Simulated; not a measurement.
# Ni8Sb8, PBE: a self-consistent calculation at fixed positions

Program: an electronic-structure code (development build), plane waves with its own PAW datasets. The cell is a known structure type with other elements put in, then strained and with its atoms displaced. It was generated, and needn't be a real material.

## Input

Lengths are in Å, energies in eV and positions fractional. Keys for the starting density, mixing and convergence are left out.

```yaml
crystal:
  lattice:
    - [6.207311, -0.031033, -0.008471]
    - [-0.038635, 7.722107, 0.025866]
    - [-0.011056, 0.027116, 8.133054]
  atoms:
    - { symbol: Ni, position: [0.457262, 0.118049, 0.864699] }
    - { symbol: Ni, position: [0.05047, 0.892067, 0.36266] }
    - { symbol: Ni, position: [0.952721, 0.378372, 0.138264] }
    - { symbol: Ni, position: [0.523111, 0.623006, 0.63547] }
    - { symbol: Ni, position: [0.543809, 0.903955, 0.138302] }
    - { symbol: Ni, position: [0.96328, 0.113446, 0.645466] }
    - { symbol: Ni, position: [0.047807, 0.61331, 0.869114] }
    - { symbol: Ni, position: [0.462657, 0.394566, 0.371292] }
    - { symbol: Sb, position: [0.129301, 0.077804, 0.111055] }
    - { symbol: Sb, position: [0.355701, 0.928228, 0.607982] }
    - { symbol: Sb, position: [0.645148, 0.422188, 0.88755] }
    - { symbol: Sb, position: [0.870337, 0.579373, 0.381038] }
    - { symbol: Sb, position: [0.865079, 0.920814, 0.898772] }
    - { symbol: Sb, position: [0.64276, 0.080053, 0.386668] }
    - { symbol: Sb, position: [0.354666, 0.605318, 0.12285] }
    - { symbol: Sb, position: [0.129659, 0.429908, 0.614866] }
kpoints:
  mp_grid: { grid: [3, 3, 3], shift: [0.5, 0.0, 0.0] }
magnetization:
  spin_polarized: false
scf:
  occupations: { method: fermi_dirac }
  lower_state_search: "off"
hamiltonian:
  pseudopotentials: { kind: paw }
  xc: pbe
basis:
  ecutwfc: 420
```

## Result

- Free energy: -98587.3952 eV per cell, -6161.7122 eV per atom (its zero depends on the PAW datasets)
- Energy extrapolated to zero smearing: -98587.1171 eV per cell
- Valence electrons: 264
- k-points at the start of the run: 14
- Spin: not polarised

Electrons near each atom are the smooth valence density's integral over a sphere (radii in Å: Ni 1.38, Sb 1.40). The spheres may overlap, only waves up to 11 Å⁻¹ are summed, and the values aren't ionic charges.

| Atom | Electrons |
|---|---|
| Ni 1 | 17.27 |
| Ni 2 | 17.32 |
| Ni 3 | 17.31 |
| Ni 4 | 17.25 |
| Ni 5 | 17.38 |
| Ni 6 | 17.27 |
| Ni 7 | 17.30 |
| Ni 8 | 17.23 |
| Sb 9 | 13.14 |
| Sb 10 | 13.09 |
| Sb 11 | 13.00 |
| Sb 12 | 13.07 |
| Sb 13 | 13.11 |
| Sb 14 | 13.06 |
| Sb 15 | 13.01 |
| Sb 16 | 13.08 |

Long-wave Fourier components of the smooth valence density, as its integral over the cell times exp(-iG·r), in electrons:

| h k l | d, Å | Re | Im |
|---|---|---|---|
| 0 0 1 | 8.133 | 0.76 | -1.64 |
| 0 1 0 | 7.722 | 3.07 | 0.60 |
| 1 0 0 | 6.207 | 2.44 | -2.58 |
| 0 1 1 | 5.619 | 4.12 | -2.40 |
| 0 1 -1 | 5.581 | 1.32 | 0.80 |
| 1 0 -1 | 4.941 | 0.53 | 3.58 |
| 1 0 1 | 4.928 | 5.52 | 2.93 |
| 1 -1 0 | 4.862 | -6.02 | 1.47 |
| 1 1 0 | 4.814 | 4.43 | -1.28 |
| 1 -1 -1 | 4.184 | -20.7 | -3.21 |
| 1 -1 1 | 4.161 | -21.9 | 1.39 |
| 1 1 1 | 4.147 | -21.9 | 0.19 |
| 1 1 -1 | 4.139 | -20.5 | 1.58 |
| 0 0 2 | 4.066 | -3.87 | 0.42 |

This state isn't known to be the ground state.
